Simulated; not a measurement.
# As6Ta2O2, r2SCAN: a self-consistent calculation at fixed positions

Program: an electronic-structure code (development build), plane waves with its own PAW datasets. The cell is a known structure type with other elements put in, at an estimated volume, with no exact symmetry. It was generated, and needn't be a real material.

## Input

Lengths are in Å, energies in eV and positions fractional. Keys for the starting density, mixing and convergence are left out.

```yaml
crystal:
  lattice:
    - [3.06799508, 5.29983067, -0.01501446]
    - [-2.99841882, 5.25966115, -0.02166518]
    - [0.00591983, -0.01884536, 5.39644054]
  atoms:
    - { symbol: As, position: [0.151881, 0.155265, 0.272871] }
    - { symbol: As, position: [0.801497, 0.334356, 0.740095] }
    - { symbol: As, position: [0.63888, 0.178784, 0.268778] }
    - { symbol: As, position: [0.841932, 0.814374, 0.750514] }
    - { symbol: As, position: [0.175909, 0.68169, 0.224523] }
    - { symbol: As, position: [0.329637, 0.831377, 0.75089] }
    - { symbol: Ta, position: [0.65837, 0.666671, 0.24473] }
    - { symbol: Ta, position: [0.363255, 0.301195, 0.752954] }
    - { symbol: O, position: [0.003579, 0.011659, 0.980353] }
    - { symbol: O, position: [0.991747, 0.006518, 0.495107] }
kpoints:
  mp_grid: { grid: [4, 4, 4], shift: [0.0, 0.5, 0.5] }
magnetization:
  spin_polarized: false
scf:
  occupations: { method: gaussian, width: 0.0922 }
  lower_state_search: "off"
hamiltonian:
  pseudopotentials: { kind: paw }
  xc: r2scan
basis:
  ecutwfc: 500
```

## Result

- Free energy: -50203.1193 eV per cell, -5020.3119 eV per atom (its zero depends on the PAW datasets)
- Energy extrapolated to zero smearing: -50203.1074 eV per cell
- Valence electrons: 128
- k-points at the start of the run: 32
- Spin: not polarised

Electrons near each atom are the smooth valence density's integral over a sphere (radii in Å: As 1.40, Ta 1.40, O 0.95). The spheres may overlap, only waves up to 11 Å⁻¹ are summed, and the values aren't ionic charges.

| Atom | Electrons |
|---|---|
| As 1 | 14.01 |
| As 2 | 13.99 |
| As 3 | 13.92 |
| As 4 | 13.88 |
| As 5 | 13.92 |
| As 6 | 13.95 |
| Ta 7 | 10.72 |
| Ta 8 | 10.75 |
| O 9 | 5.67 |
| O 10 | 5.70 |

Long-wave Fourier components of the smooth valence density, as its integral over the cell times exp(-iG·r), in electrons:

| h k l | d, Å | Re | Im |
|---|---|---|---|
| 0 0 1 | 5.396 | -1.52 | 0.87 |
| 1 0 0 | 5.290 | 8.50 | 0.61 |
| 1 1 0 | 5.279 | 18.0 | -0.92 |
| 0 1 0 | 5.230 | 14.8 | -0.08 |
| 1 1 -1 | 3.787 | -2.65 | 2.18 |
| 1 0 -1 | 3.780 | 8.21 | -1.88 |
| 1 0 1 | 3.775 | -7.74 | -2.58 |
| 0 1 -1 | 3.766 | 3.09 | 5.11 |
| 1 1 1 | 3.761 | 3.64 | 1.00 |
| 0 1 1 | 3.745 | -7.20 | 4.58 |
| 2 1 0 | 3.062 | 1.07 | -4.97 |
| 1 -1 0 | 3.033 | 1.36 | -8.15 |
| 1 2 0 | 3.027 | 2.26 | -2.02 |
| 0 0 2 | 2.698 | -57.6 | 1.95 |

This state isn't known to be the ground state.
